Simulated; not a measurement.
# SSe3SnCdCu2, LDA: a self-consistent calculation at fixed positions

Program: an electronic-structure code (development build), plane waves with its own PAW datasets. The cell is a crystal's, with a point defect. It was generated, and needn't be a real material.

## Input

Lengths are in Å, energies in eV and positions fractional. Keys for the starting density, mixing and convergence are left out.

```yaml
crystal:
  lattice:
    - [0.090806, 5.716925, 0.045692]
    - [5.860128, 0.090806, 0.07709]
    - [2.900119, 2.859205, -5.599281]
  atoms:
    - { symbol: S, position: [0.402426, 0.394676, 0.727115] }
    - { symbol: Se, position: [0.600779, 0.121344, 0.267334] }
    - { symbol: Se, position: [0.867558, 0.87652, 0.725982] }
    - { symbol: Se, position: [0.132119, 0.601806, 0.271266] }
    - { symbol: Sn, position: [0.491736, 0.492256, 0.004075] }
    - { symbol: Cd, position: [0.991884, 0.005802, 0.000575] }
    - { symbol: Cu, position: [0.744392, 0.252316, 0.49713] }
    - { symbol: Cu, position: [0.243746, 0.748267, 0.506986] }
kpoints:
  mp_grid: { grid: [4, 4, 3], shift: [0.5, 0.0, 0.5] }
magnetization:
  spin_polarized: false
scf:
  occupations: { method: fermi_dirac }
  lower_state_search: "off"
hamiltonian:
  pseudopotentials: { kind: paw }
  xc: lda
total_charge: 2
basis:
  ecutwfc: 420
```

## Result

- Free energy: -44145.6937 eV per cell, -5518.2117 eV per atom (its zero depends on the PAW datasets)
- Energy extrapolated to zero smearing: -44145.5949 eV per cell
- Valence electrons: 124
- k-points at the start of the run: 24
- Spin: not polarised

Electrons near each atom are the smooth valence density's integral over a sphere (radii in Å: S 1.32, Se 1.40, Sn 1.40, Cd 1.40, Cu 1.40). The spheres may overlap, only waves up to 11 Å⁻¹ are summed, and the values aren't ionic charges.

| Atom | Electrons |
|---|---|
| S 1 | 5.15 |
| Se 2 | 15.01 |
| Se 3 | 14.92 |
| Se 4 | 14.98 |
| Sn 5 | 12.31 |
| Cd 6 | 18.62 |
| Cu 7 | 18.37 |
| Cu 8 | 18.36 |

Long-wave Fourier components of the smooth valence density, as its integral over the cell times exp(-iG·r), in electrons:

| h k l | d, Å | Re | Im |
|---|---|---|---|
| 0 0 1 | 5.659 | -11.9 | -9.29 |
| 0 1 0 | 5.258 | 10.7 | 4.43 |
| 0 1 1 | 5.147 | -3.34 | 5.21 |
| 1 0 0 | 5.133 | 9.80 | 5.86 |
| 1 0 1 | 5.070 | -3.41 | 7.18 |
| 1 1 1 | 4.155 | 2.60 | -1.18 |
| 1 -1 0 | 4.028 | -15.3 | 1.44 |
| 1 1 0 | 3.397 | 51.0 | 39.9 |
| 1 1 2 | 3.303 | 54.4 | -35.8 |
| 1 -1 1 | 3.293 | 53.7 | 38.3 |
| 1 -1 -1 | 3.270 | 53.1 | -33.6 |
| 0 1 -1 | 3.210 | 13.4 | -8.66 |
| 1 0 -1 | 3.171 | 11.9 | -7.25 |
| 0 1 2 | 3.134 | 3.92 | -7.71 |

This state isn't known to be the ground state.
